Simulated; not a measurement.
# Ca2P4In4, PBE: a self-consistent calculation at fixed positions

Program: an electronic-structure code (development build), plane waves with its own PAW datasets. The cell is a crystal's, with a point defect. It was generated, and needn't be a real material.

## Input

Lengths are in Å, energies in eV and positions fractional. Keys for the starting density, mixing and convergence are left out.

```yaml
crystal:
  lattice:
    - [2.004063, 3.550768, 0.021719]
    - [-2.055337, 3.580371, 0.080661]
    - [-0.255115, 0.255836, 17.743005]
  atoms:
    - { symbol: Ca, position: [0.954033, 0.036176, 0.498435] }
    - { symbol: Ca, position: [0.988733, 0.040176, 0.996572] }
    - { symbol: P, position: [0.675609, 0.651036, 0.326879] }
    - { symbol: In, position: [0.357961, 0.313684, 0.833114] }
    - { symbol: In, position: [0.676219, 0.648397, 0.174598] }
    - { symbol: In, position: [0.310318, 0.328908, 0.666143] }
    - { symbol: In, position: [0.348972, 0.341757, 0.396926] }
    - { symbol: P, position: [0.699619, 0.650752, 0.899957] }
    - { symbol: P, position: [0.346402, 0.292879, 0.10137] }
    - { symbol: P, position: [0.675812, 0.646268, 0.602709] }
kpoints:
  mp_grid: { grid: [5, 5, 1], shift: [0.0, 0.0, 0.0] }
magnetization:
  spin_polarized: false
scf:
  occupations: { method: fermi_dirac }
  lower_state_search: "off"
hamiltonian:
  pseudopotentials: { kind: paw }
  xc: pbe
basis:
  ecutwfc: 420
```

## Result

- Free energy: -29051.9214 eV per cell, -2905.1921 eV per atom (its zero depends on the PAW datasets)
- Energy extrapolated to zero smearing: -29051.9051 eV per cell
- Valence electrons: 92
- k-points at the start of the run: 13
- Spin: not polarised

Electrons near each atom are the smooth valence density's integral over a sphere (radii in Å: Ca 1.40, P 1.39, In 1.40). The spheres may overlap, only waves up to 11 Å⁻¹ are summed, and the values aren't ionic charges.

| Atom | Electrons |
|---|---|
| Ca 1 | 8.51 |
| Ca 2 | 8.47 |
| P 3 | 4.37 |
| In 4 | 11.45 |
| In 5 | 11.38 |
| In 6 | 11.47 |
| In 7 | 11.64 |
| P 8 | 4.56 |
| P 9 | 4.47 |
| P 10 | 4.55 |

Long-wave Fourier components of the smooth valence density, as the integral over the cell of the density times exp(-iG·r), in electrons:

| h k l | d, Å | Re | Im |
|---|---|---|---|
| 0 0 1 | 17.732 | -2.72 | 1.72 |
| 0 0 2 | 8.866 | 3.87 | 1.72 |
| 0 0 3 | 5.911 | -4.09 | -4.19 |
| 0 0 4 | 4.433 | -15.8 | 10.6 |
| 1 1 0 | 3.564 | -9.50 | 9.32 |
| 0 1 0 | 3.548 | -10.1 | -15.4 |
| 0 0 5 | 3.546 | 10.5 | -5.77 |
| 1 1 1 | 3.514 | -12.0 | -10.8 |
| 1 0 0 | 3.506 | -9.44 | -7.02 |
| 0 1 1 | 3.505 | 14.9 | 6.67 |
| 1 1 -1 | 3.475 | 12.7 | -5.82 |
| 0 1 -1 | 3.453 | -11.0 | 4.99 |
| 1 0 -1 | 3.446 | -11.9 | 6.15 |
| 1 0 1 | 3.432 | 14.1 | 5.60 |

This state isn't known to be the ground state.
